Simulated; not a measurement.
# Rb2Cl6Pb, a composed functional: a self-consistent calculation at fixed positions

Program: an electronic-structure code (development build), plane waves with its own PAW datasets. The cell is strained, with displaced atoms. It was generated, and needn't be a real material.

## Input

Lengths are in Å, energies in eV and positions fractional. Keys for the starting density, mixing and convergence are left out.

```yaml
crystal:
  lattice:
    - [-0.068729, 5.151158, 4.977476]
    - [5.189739, -0.17079, 5.079538]
    - [5.012505, 5.075986, 0.006443]
  atoms:
    - { symbol: Rb, position: [0.264383, 0.257063, 0.241299] }
    - { symbol: Rb, position: [0.741363, 0.765976, 0.742221] }
    - { symbol: Cl, position: [0.749189, 0.26167, 0.230371] }
    - { symbol: Cl, position: [0.229565, 0.77299, 0.239228] }
    - { symbol: Cl, position: [0.235903, 0.760095, 0.771436] }
    - { symbol: Cl, position: [0.744447, 0.246907, 0.760509] }
    - { symbol: Cl, position: [0.240197, 0.245675, 0.763786] }
    - { symbol: Cl, position: [0.750169, 0.76539, 0.248174] }
    - { symbol: Pb, position: [0.008635, 0.003881, 0.993755] }
kpoints:
  mp_grid: { grid: [3, 3, 3], shift: [0.0, 0.5, 0.5] }
magnetization:
  spin_polarized: false
scf:
  occupations: { method: fermi_dirac, width: 0.0271 }
  lower_state_search: "off"
hamiltonian:
  pseudopotentials: { kind: paw }
  xc: { exchange: r2scan, correlation: pbesol }
basis:
  ecutwfc: 500
```

## Result

- Free energy: -25038.1344 eV per cell, -2782.0149 eV per atom (its zero depends on the PAW datasets)
- Energy extrapolated to zero smearing: -25038.1344 eV per cell
- Valence electrons: 74
- k-points at the start of the run: 14
- Spin: not polarised

Electrons near each atom are the smooth valence density's integral over a sphere (radii in Å: Rb 1.40, Cl 1.28, Pb 1.40). The spheres may overlap, only waves up to 11 Å⁻¹ are summed, and the values aren't ionic charges.

| Atom | Electrons |
|---|---|
| Rb 1 | 7.45 |
| Rb 2 | 7.45 |
| Cl 3 | 6.24 |
| Cl 4 | 6.28 |
| Cl 5 | 6.28 |
| Cl 6 | 6.23 |
| Cl 7 | 6.28 |
| Cl 8 | 6.24 |
| Pb 9 | 12.07 |

Long-wave Fourier components of the smooth valence density, as the integral over the cell of the density times exp(-iG·r), in electrons:

| h k l | d, Å | Re | Im |
|---|---|---|---|
| 0 1 0 | 6.082 | 13.5 | -0.43 |
| 1 0 0 | 5.920 | 11.8 | -0.39 |
| 1 1 1 | 5.822 | 13.7 | -0.48 |
| 0 0 1 | 5.811 | 14.2 | 0.36 |
| 1 0 1 | 5.194 | 8.91 | -1.15 |
| 0 1 1 | 5.130 | 8.87 | -0.25 |
| 1 1 0 | 5.024 | 8.80 | 0.36 |
| 1 -1 0 | 3.739 | 10.3 | -1.47 |
| 0 1 -1 | 3.644 | 10.0 | -1.86 |
| 1 2 1 | 3.627 | 10.1 | -0.55 |
| 2 1 1 | 3.579 | 9.89 | -2.00 |
| 1 1 2 | 3.567 | 10.1 | -0.45 |
| 1 0 -1 | 3.553 | 9.98 | -1.85 |
| 1 -1 1 | 3.183 | 5.38 | -0.31 |

This state isn't known to be the ground state.
